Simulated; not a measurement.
# K3Ge2As4, r2SCAN: a self-consistent calculation at fixed positions

Program: an electronic-structure code (development build), plane waves with its own PAW datasets. The cell is a crystal's, with a point defect. It was generated, and needn't be a real material.

## Input

Lengths are in Å, energies in eV and positions fractional. Keys for the starting density, mixing and convergence are left out.

```yaml
crystal:
  lattice:
    - [-0.107044, 0.005652, 6.715171]
    - [6.812193, -3.616038, 3.245906]
    - [6.902713, 3.584785, -3.463199]
  atoms:
    - { symbol: K, position: [0.341593, 0.025657, 0.691817] }
    - { symbol: K, position: [0.667076, 0.980989, 0.309996] }
    - { symbol: K, position: [0.838438, 0.297778, 0.991117] }
    - { symbol: Ge, position: [0.253614, 0.50355, 0.503834] }
    - { symbol: Ge, position: [0.743671, 0.506658, 0.493473] }
    - { symbol: As, position: [0.3391, 0.766613, 0.432149] }
    - { symbol: As, position: [0.658195, 0.214753, 0.567422] }
    - { symbol: As, position: [0.169169, 0.436308, 0.778103] }
    - { symbol: As, position: [0.819104, 0.570479, 0.216304] }
kpoints:
  mp_grid: { grid: [4, 3, 3], shift: [0.5, 0.0, 0.5] }
magnetization:
  spin_polarized: false
scf:
  occupations: { method: fermi_dirac }
  lower_state_search: "off"
hamiltonian:
  pseudopotentials: { kind: paw }
  xc: r2scan
basis:
  ecutwfc: 500
```

## Result

- Free energy: -32694.0601 eV per cell, -3632.6733 eV per atom (its zero depends on the PAW datasets)
- Energy extrapolated to zero smearing: -32693.9719 eV per cell
- Valence electrons: 115
- k-points at the start of the run: 18
- Spin: not polarised

Electrons near each atom are the smooth valence density's integral over a sphere (radii in Å: K 1.40, Ge 1.40, As 1.40). The spheres may overlap, only waves up to 11 Å⁻¹ are summed, and the values aren't ionic charges.

| Atom | Electrons |
|---|---|
| K 1 | 7.81 |
| K 2 | 7.81 |
| K 3 | 7.81 |
| Ge 4 | 12.90 |
| Ge 5 | 12.88 |
| As 6 | 14.07 |
| As 7 | 13.93 |
| As 8 | 13.98 |
| As 9 | 13.94 |

Long-wave Fourier components of the smooth valence density, as its integral over the cell times exp(-iG·r), in electrons:

| h k l | d, Å | Re | Im |
|---|---|---|---|
| 0 1 1 | 6.855 | 33.6 | -7.49 |
| 0 1 0 | 6.391 | -33.0 | -5.85 |
| 0 0 1 | 6.367 | -42.7 | 0.36 |
| 1 0 -1 | 6.106 | -3.37 | 6.01 |
| 1 1 0 | 5.955 | -4.98 | -4.07 |
| 1 0 0 | 4.916 | -6.41 | 6.25 |
| 1 1 -1 | 4.908 | -0.54 | -5.77 |
| 1 -1 -1 | 4.045 | 24.1 | 1.98 |
| 1 0 -2 | 4.029 | -24.9 | 4.45 |
| 1 2 0 | 3.953 | 26.0 | 0.36 |
| 1 1 1 | 3.946 | -25.6 | -7.09 |
| 0 2 1 | 3.867 | -18.8 | 7.45 |
| 0 1 2 | 3.851 | -24.1 | -5.81 |
| 1 -1 -2 | 3.835 | 7.42 | 2.83 |

This state isn't known to be the ground state.
